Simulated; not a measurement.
# Na2O8V2Ca2, PBE +U: a self-consistent calculation at fixed positions

Program: an electronic-structure code (development build), plane waves with its own PAW datasets. The cell matches entry 1542196 of the Crystallography Open Database, at 0.992 times its volume per atom.

## Input

Lengths are in Å, energies in eV and positions fractional. Keys for the starting density, mixing and convergence are left out.

```yaml
crystal:
  lattice:
    - [2.92179965, 4.61454876, 0.0]
    - [2.92179965, -4.61454876, 0.0]
    - [0.0, 0.0, -7.10406167]
  atoms:
    - { symbol: Na, position: [0.5, 0.5, 0.0] }
    - { symbol: Na, position: [0.5, 0.5, 0.5] }
    - { symbol: O, position: [0.25, 0.75, 0.44] }
    - { symbol: O, position: [0.75, 0.25, 0.94] }
    - { symbol: O, position: [0.75, 0.25, 0.56] }
    - { symbol: O, position: [0.25, 0.75, 0.06] }
    - { symbol: O, position: [0.71, 0.82, 0.75] }
    - { symbol: O, position: [0.29, 0.18, 0.25] }
    - { symbol: O, position: [0.82, 0.71, 0.25] }
    - { symbol: O, position: [0.18, 0.29, 0.75] }
    - { symbol: V, position: [0.848, 0.152, 0.75], spin: 2.0 }
    - { symbol: V, position: [0.152, 0.848, 0.25], spin: 2.0 }
    - { symbol: Ca, position: [0.17, 0.83, 0.75] }
    - { symbol: Ca, position: [0.83, 0.17, 0.25] }
kpoints:
  mp_grid: { grid: [4, 4, 3], shift: [0.0, 0.0, 0.5] }
magnetization:
  spin_polarized: true
scf:
  occupations: { method: cold, width: 0.2127 }
  lower_state_search: "off"
hamiltonian:
  pseudopotentials: { kind: paw }
  xc: pbe
  hubbard:
    projectors: all-electron-ortho-atomic
    sites: [{ species: V, l: d, u_eff: 6.15 }]
basis:
  ecutwfc: 420
```

## Result

- Free energy: -16971.3724 eV per cell, -1212.2409 eV per atom (its zero depends on the PAW datasets)
- Energy extrapolated to zero smearing: -16971.3724 eV per cell
- Valence electrons: 112
- k-points at the start of the run: 14
- Spin: collinear, with every site's spin moment under 0.01 μB

Electrons near each atom are the smooth valence density's integral over a sphere (radii in Å: Na 1.40, O 0.95, V 1.40, Ca 1.40). The spheres may overlap, only waves up to 11 Å⁻¹ are summed, and the values aren't ionic charges.

| Atom | Electrons |
|---|---|
| Na 1 | 8.41 |
| Na 2 | 8.41 |
| O 3 | 5.83 |
| O 4 | 5.83 |
| O 5 | 5.83 |
| O 6 | 5.83 |
| O 7 | 5.81 |
| O 8 | 5.81 |
| O 9 | 5.81 |
| O 10 | 5.81 |
| V 11 | 16.15 |
| V 12 | 16.15 |
| Ca 13 | 8.44 |
| Ca 14 | 8.44 |

Long-wave Fourier components of the smooth valence density, as its integral over the cell times exp(-iG·r), in electrons:

| h k l | d, Å | Re | Im |
|---|---|---|---|
| 0 1 0 | 4.937 | 5.76 | 0.00 |
| 1 0 0 | 4.937 | 5.76 | 0.00 |
| 1 -1 0 | 4.614 | -4.34 | 0.00 |
| 0 1 1 | 4.054 | 12.2 | 0.00 |
| 0 1 -1 | 4.054 | -12.2 | 0.00 |
| 1 0 1 | 4.054 | -12.2 | 0.00 |
| 1 0 -1 | 4.054 | 12.2 | 0.00 |
| 1 -1 1 | 3.870 | -19.8 | 0.00 |
| 1 -1 -1 | 3.870 | 19.8 | 0.00 |
| 0 0 2 | 3.552 | -21.8 | 0.00 |
| 1 1 0 | 2.922 | 40.6 | 0.00 |
| 0 1 2 | 2.883 | -29.2 | 0.00 |
| 0 1 -2 | 2.883 | -29.2 | 0.00 |
| 1 0 2 | 2.883 | -29.2 | 0.00 |

This state isn't known to be the ground state.
